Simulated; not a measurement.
# Sr2Sb2Ti2, r2SCANh: a self-consistent calculation at fixed positions

Program: an electronic-structure code (development build), plane waves with its own PAW datasets. The cell is a known structure type with other elements put in, at an estimated volume. It was generated, and needn't be a real material.

## Input

Lengths are in Å, energies in eV and positions fractional. Keys for the starting density, mixing and convergence are left out.

```yaml
crystal:
  lattice:
    - [4.53517528, 0.0, 0.0]
    - [0.0, 4.53517528, 0.0]
    - [0.0, 0.0, 7.95639601]
  atoms:
    - { symbol: Sr, position: [0.0, 0.5, 0.656], spin: 0.0 }
    - { symbol: Sr, position: [0.5, 0.0, 0.344], spin: 0.0 }
    - { symbol: Sb, position: [0.0, 0.5, 0.196], spin: 0.0 }
    - { symbol: Sb, position: [0.5, 0.0, 0.804], spin: 0.0 }
    - { symbol: Ti, position: [0.0, 0.0, 0.0], spin: 1.0 }
    - { symbol: Ti, position: [0.5, 0.5, 0.0], spin: 1.0 }
kpoints:
  mp_grid: { grid: [4, 4, 3], shift: [0, 0, 0] }
magnetization:
  spin_polarized: true
scf:
  occupations: { method: fermi_dirac }
hamiltonian:
  pseudopotentials: { kind: paw }
  xc: r2scanh
basis:
  ecutwfc: 500
```

## Result

- Free energy: -25119.7648 eV per cell, -4186.6275 eV per atom (its zero depends on the PAW datasets)
- Energy extrapolated to zero smearing: -25119.7382 eV per cell
- Valence electrons: 74
- k-points at the start of the run: 12
- Spin: collinear
- Total spin moment of the cell: about 2.0 μB

Electrons near each atom are the smooth valence density's integral over a sphere (radii in Å: Sr 1.40, Sb 1.40, Ti 1.40). The spheres may overlap, only waves up to 11 Å⁻¹ are summed, and the values aren't ionic charges. The spin moments are the program's own, from other spheres that don't overlap.

| Atom | Electrons | Spin moment, μB |
|---|---|---|
| Sr 1 | 8.04 | 0.00 |
| Sr 2 | 8.04 | 0.00 |
| Sb 3 | 13.37 | -0.02 |
| Sb 4 | 13.37 | -0.02 |
| Ti 5 | 10.84 | 0.76 |
| Ti 6 | 10.84 | 0.76 |

Long-wave Fourier components of the smooth valence density, as its integral over the cell times exp(-iG·r), in electrons:

| h k l | d, Å | Re | Im |
|---|---|---|---|
| 0 0 1 | 7.956 | 21.7 | 0.00 |
| 0 0 2 | 3.978 | -4.20 | 0.00 |
| 0 1 1 | 3.940 | 0.00 | 10.4 |
| 0 1 -1 | 3.940 | 0.00 | -10.4 |
| 1 0 1 | 3.940 | 0.00 | -10.4 |
| 1 0 -1 | 3.940 | 0.00 | 10.4 |
| 1 1 0 | 3.207 | -13.6 | 0.00 |
| 1 -1 0 | 3.207 | -13.6 | 0.00 |
| 0 1 2 | 2.991 | 0.00 | 19.4 |
| 0 1 -2 | 2.991 | 0.00 | -19.4 |
| 1 0 2 | 2.991 | 0.00 | -19.4 |
| 1 0 -2 | 2.991 | 0.00 | 19.4 |
| 1 1 1 | 2.974 | 13.7 | 0.00 |
| 1 1 -1 | 2.974 | 13.7 | 0.00 |

This state isn't known to be the ground state.
